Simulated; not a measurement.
# SeTl2As2S6, a composed functional: a self-consistent calculation at fixed positions

Program: an electronic-structure code (development build), plane waves with its own PAW datasets. The cell is a known structure type with other elements put in, at an estimated volume. It was generated, and needn't be a real material.

## Input

Lengths are in Å, energies in eV and positions fractional. Keys for the starting density, mixing and convergence are left out.

```yaml
crystal:
  lattice:
    - [6.761659, 0.0, 0.0]
    - [-3.38083, 5.855769, 0.0]
    - [0.0, 0.0, 7.251576]
  atoms:
    - { symbol: Se, position: [0.0, 0.0, 0.0] }
    - { symbol: Tl, position: [0.33333, 0.66667, 0.3823] }
    - { symbol: Tl, position: [0.66667, 0.33333, 0.6177] }
    - { symbol: As, position: [0.33333, 0.66667, 0.9266] }
    - { symbol: As, position: [0.66667, 0.33333, 0.0734] }
    - { symbol: S, position: [0.2051, 0.3346, 0.7684] }
    - { symbol: S, position: [0.6654, 0.8705, 0.7684] }
    - { symbol: S, position: [0.1295, 0.7949, 0.7684] }
    - { symbol: S, position: [0.7949, 0.6654, 0.2316] }
    - { symbol: S, position: [0.3346, 0.1295, 0.2316] }
    - { symbol: S, position: [0.8705, 0.2051, 0.2316] }
kpoints:
  mp_grid: { grid: [3, 3, 3], shift: [0.0, 0.0, 0.0] }
magnetization:
  spin_polarized: false
scf:
  occupations: { method: fermi_dirac }
  lower_state_search: "off"
hamiltonian:
  pseudopotentials: { kind: paw }
  xc: { exchange: r2scan, correlation: pbe }
basis:
  ecutwfc: 500
```

## Result

- Free energy: -43555.4470 eV per cell, -3959.5861 eV per atom (its zero depends on the PAW datasets)
- Energy extrapolated to zero smearing: -43555.4456 eV per cell
- Valence electrons: 108
- k-points at the start of the run: 8
- Spin: not polarised

Electrons near each atom are the smooth valence density's integral over a sphere (radii in Å: Se 1.40, Tl 1.40, As 1.40, S 1.32). The spheres may overlap, only waves up to 11 Å⁻¹ are summed, and the values aren't ionic charges.

| Atom | Electrons |
|---|---|
| Se 1 | 14.68 |
| Tl 2 | 11.12 |
| Tl 3 | 11.12 |
| As 4 | 14.13 |
| As 5 | 14.13 |
| S 6 | 5.27 |
| S 7 | 5.27 |
| S 8 | 5.27 |
| S 9 | 5.27 |
| S 10 | 5.27 |
| S 11 | 5.27 |

Long-wave Fourier components of the smooth valence density, as its integral over the cell times exp(-iG·r), in electrons:

| h k l | d, Å | Re | Im |
|---|---|---|---|
| 0 0 1 | 7.252 | 26.0 | 0.00 |
| 0 1 0 | 5.856 | -5.34 | 0.00 |
| 1 0 0 | 5.856 | -5.34 | 0.00 |
| 1 -1 0 | 5.856 | -5.34 | 0.00 |
| 0 1 1 | 4.556 | 4.54 | 0.00 |
| 0 1 -1 | 4.556 | 14.7 | 0.00 |
| 1 0 1 | 4.556 | 14.7 | 0.00 |
| 1 0 -1 | 4.556 | 4.54 | 0.00 |
| 1 -1 1 | 4.556 | 4.54 | 0.00 |
| 1 -1 -1 | 4.556 | 14.7 | 0.00 |
| 0 0 2 | 3.626 | 6.79 | 0.00 |
| 1 -2 0 | 3.381 | 41.5 | 0.00 |
| 1 1 0 | 3.381 | 41.5 | 0.00 |
| 2 -1 0 | 3.381 | 41.5 | 0.00 |

This state isn't known to be the ground state.
